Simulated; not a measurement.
# NdIr3, r2SCAN +U: a self-consistent calculation at fixed positions

Program: an electronic-structure code (development build), plane waves with its own PAW datasets. The cell matches entry 1537687 of the Crystallography Open Database, at 0.966 times its volume per atom.

## Input

Lengths are in Å, energies in eV and positions fractional. Keys for the starting density, mixing and convergence are left out.

```yaml
crystal:
  lattice:
    - [3.79138107, 0.0, 0.0]
    - [0.0, 3.79138107, 0.0]
    - [0.0, 0.0, 3.79138107]
  atoms:
    - { symbol: Nd, position: [0.0, 0.0, 0.0], spin: 3.0 }
    - { symbol: Ir, position: [0.0, 0.5, 0.5], spin: 1.0 }
    - { symbol: Ir, position: [0.5, 0.0, 0.5], spin: 1.0 }
    - { symbol: Ir, position: [0.5, 0.5, 0.0], spin: 1.0 }
kpoints:
  mp_grid: { grid: [5, 5, 5], shift: [0.0, 0.0, 0.0] }
magnetization:
  spin_polarized: true
scf:
  occupations: { method: fermi_dirac }
hamiltonian:
  pseudopotentials: { kind: paw }
  xc: r2scan
  hubbard: { projectors: atomic, sites: [{ species: Nd, l: f, u_eff: 6.97 }] }
basis:
  ecutwfc: 500
```

## Result

- Free energy: -43188.3110 eV per cell, -10797.0777 eV per atom (its zero depends on the PAW datasets)
- Energy extrapolated to zero smearing: -43188.2726 eV per cell
- Valence electrons: 65
- k-points at the start of the run: 63 (the crystal's symmetry wasn't imposed)
- Spin: collinear
- Total spin moment of the cell: about 2.8 μB

Electrons near each atom are the smooth valence density's integral over a sphere (radii in Å: Nd 1.40, Ir 1.40). The spheres may overlap, only waves up to 11 Å⁻¹ are summed, and the values aren't ionic charges. The spin moments are the program's own, from other spheres that don't overlap.

| Atom | Electrons | Spin moment, μB |
|---|---|---|
| Nd 1 | 12.57 | 2.93 |
| Ir 2 | 16.63 | -0.07 |
| Ir 3 | 16.63 | -0.07 |
| Ir 4 | 16.63 | -0.07 |

Eigenvalues of the Hubbard occupation matrices (spin up; spin down):

- Nd 1 4f: 0.02 0.02 0.03 0.04 0.99 0.99 1.00; 0.02 0.02 0.02 0.03 0.03 0.03 0.04

Long-wave Fourier components of the smooth valence density, as the integral over the cell of the density times exp(-iG·r), in electrons:

| h k l | d, Å | Re | Im |
|---|---|---|---|
| 0 0 1 | 3.791 | -3.50 | 0.00 |
| 0 1 0 | 3.791 | -3.50 | 0.00 |
| 1 0 0 | 3.791 | -3.50 | 0.00 |
| 0 1 1 | 2.681 | -3.27 | 0.00 |
| 0 1 -1 | 2.681 | -3.27 | 0.00 |
| 1 0 1 | 2.681 | -3.27 | 0.00 |
| 1 0 -1 | 2.681 | -3.27 | 0.00 |
| 1 1 0 | 2.681 | -3.27 | 0.00 |
| 1 -1 0 | 2.681 | -3.27 | 0.00 |
| 1 1 1 | 2.189 | 23.8 | 0.00 |
| 1 1 -1 | 2.189 | 23.8 | 0.00 |
| 1 -1 1 | 2.189 | 23.8 | 0.00 |
| 1 -1 -1 | 2.189 | 23.8 | 0.00 |
| 0 0 2 | 1.896 | 18.0 | 0.00 |

This state isn't known to be the ground state. An open f shell has many self-consistent states, and a run often ends in a higher one.
